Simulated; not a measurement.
# Cu5La, r2SCAN: a self-consistent calculation at fixed positions

Program: an electronic-structure code (development build), plane waves with its own PAW datasets. The cell is a known structure type with other elements put in, then strained and with its atoms displaced. It was generated, and needn't be a real material.

## Input

Lengths are in Å, energies in eV and positions fractional. Keys for the starting density, mixing and convergence are left out.

```yaml
crystal:
  lattice:
    - [2.660867, 4.595219, 0.005369]
    - [-2.68828, 4.611046, 0.04321]
    - [-0.031264, 0.023173, 4.336801]
  atoms:
    - { symbol: Cu, position: [0.506513, 0.527277, 0.500201] }
    - { symbol: Cu, position: [0.498543, 0.955668, 0.504029] }
    - { symbol: Cu, position: [0.987527, 0.510093, 0.523858] }
    - { symbol: Cu, position: [0.311667, 0.372777, 0.975507] }
    - { symbol: Cu, position: [0.640441, 0.694339, 0.997811] }
    - { symbol: La, position: [0.023509, 0.015135, 0.992426] }
kpoints:
  mp_grid: { grid: [4, 4, 4], shift: [0.0, 0.5, 0.5] }
magnetization:
  spin_polarized: false
scf:
  occupations: { method: fermi_dirac, width: 0.0661 }
  lower_state_search: "off"
hamiltonian:
  pseudopotentials: { kind: paw }
  xc: r2scan
basis:
  ecutwfc: 500
```

## Result

- Free energy: -39420.6916 eV per cell, -6570.1153 eV per atom (its zero depends on the PAW datasets)
- Energy extrapolated to zero smearing: -39420.6643 eV per cell
- Valence electrons: 106
- k-points at the start of the run: 32
- Spin: not polarised

Electrons near each atom are the smooth valence density's integral over a sphere (radii in Å: Cu 1.40, La 1.40). The spheres may overlap, only waves up to 11 Å⁻¹ are summed, and the values aren't ionic charges.

| Atom | Electrons |
|---|---|
| Cu 1 | 18.56 |
| Cu 2 | 18.57 |
| Cu 3 | 18.47 |
| Cu 4 | 18.43 |
| Cu 5 | 18.62 |
| La 6 | 8.13 |

Long-wave Fourier components of the smooth valence density, as its integral over the cell times exp(-iG·r), in electrons:

| h k l | d, Å | Re | Im |
|---|---|---|---|
| 0 1 0 | 4.636 | -28.0 | 11.7 |
| 1 0 0 | 4.613 | -27.3 | -1.79 |
| 1 1 0 | 4.603 | -25.3 | -9.32 |
| 0 0 1 | 4.336 | -10.1 | 6.01 |
| 0 1 1 | 3.195 | 5.28 | -7.94 |
| 1 1 1 | 3.173 | 3.46 | 3.86 |
| 1 0 -1 | 3.171 | 2.52 | -5.45 |
| 1 0 1 | 3.149 | 6.13 | -3.33 |
| 1 1 -1 | 3.140 | 6.86 | 10.7 |
| 0 1 -1 | 3.139 | 2.74 | -1.19 |
| 1 -1 0 | 2.674 | 15.6 | 13.1 |
| 1 2 0 | 2.668 | 18.7 | -11.3 |
| 2 1 0 | 2.655 | 16.3 | 7.48 |
| 0 2 0 | 2.318 | 27.4 | 4.92 |

This state isn't known to be the ground state.
